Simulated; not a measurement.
# CdBr, a composed functional: a self-consistent calculation at fixed positions

Program: an electronic-structure code (development build), plane waves with its own PAW datasets. The cell is a known structure type with other elements put in, then strained and with its atoms displaced. It was generated, and needn't be a real material.

## Input

Lengths are in Å, energies in eV and positions fractional. Keys for the starting density, mixing and convergence are left out.

```yaml
crystal:
  lattice:
    - [-0.041399, 2.887102, 2.925861]
    - [2.975159, -0.05136, 2.935822]
    - [2.943708, 2.865612, -0.019909]
  atoms:
    - { symbol: Cd, position: [0.033807, 0.016345, 0.920954] }
    - { symbol: Br, position: [0.500257, 0.510061, 0.540402] }
kpoints:
  mp_grid: { grid: [5, 5, 5], shift: [0.5, 0.5, 0.5] }
magnetization:
  spin_polarized: false
scf:
  occupations: { method: fermi_dirac }
  lower_state_search: "off"
hamiltonian:
  pseudopotentials: { kind: paw }
  xc: { exchange: rpw86, correlation: pbe }
basis:
  ecutwfc: 420
```

## Result

- Free energy: -11119.6995 eV per cell, -5559.8498 eV per atom (its zero depends on the PAW datasets)
- Energy extrapolated to zero smearing: -11119.6845 eV per cell
- Valence electrons: 27
- k-points at the start of the run: 63
- Spin: not polarised

Electrons near each atom are the smooth valence density's integral over a sphere (radii in Å: Cd 1.40, Br 1.40). The spheres may overlap, only waves up to 11 Å⁻¹ are summed, and the values aren't ionic charges.

| Atom | Electrons |
|---|---|
| Cd 1 | 18.71 |
| Br 2 | 6.12 |

Long-wave Fourier components of the smooth valence density, as its integral over the cell times exp(-iG·r), in electrons:

| h k l | d, Å | Re | Im |
|---|---|---|---|
| 0 1 0 | 3.431 | 11.0 | -1.27 |
| 1 0 0 | 3.415 | 10.7 | -3.05 |
| 0 0 1 | 3.382 | 9.40 | 7.73 |
| 1 1 1 | 3.352 | 10.9 | 3.65 |
| 0 1 1 | 2.979 | 15.1 | 4.23 |
| 1 1 0 | 2.941 | 15.4 | -4.28 |
| 1 0 1 | 2.901 | 15.2 | 2.99 |
| 1 -1 0 | 2.105 | 10.8 | -1.02 |
| 1 0 -1 | 2.097 | 8.38 | -6.14 |
| 1 2 1 | 2.089 | 10.6 | 0.41 |
| 0 1 -1 | 2.076 | 8.91 | -5.29 |
| 2 1 1 | 2.055 | 10.4 | -0.57 |
| 1 1 2 | 2.053 | 8.17 | 5.53 |
| 1 -1 -1 | 1.803 | 6.27 | -4.70 |

This state isn't known to be the ground state.
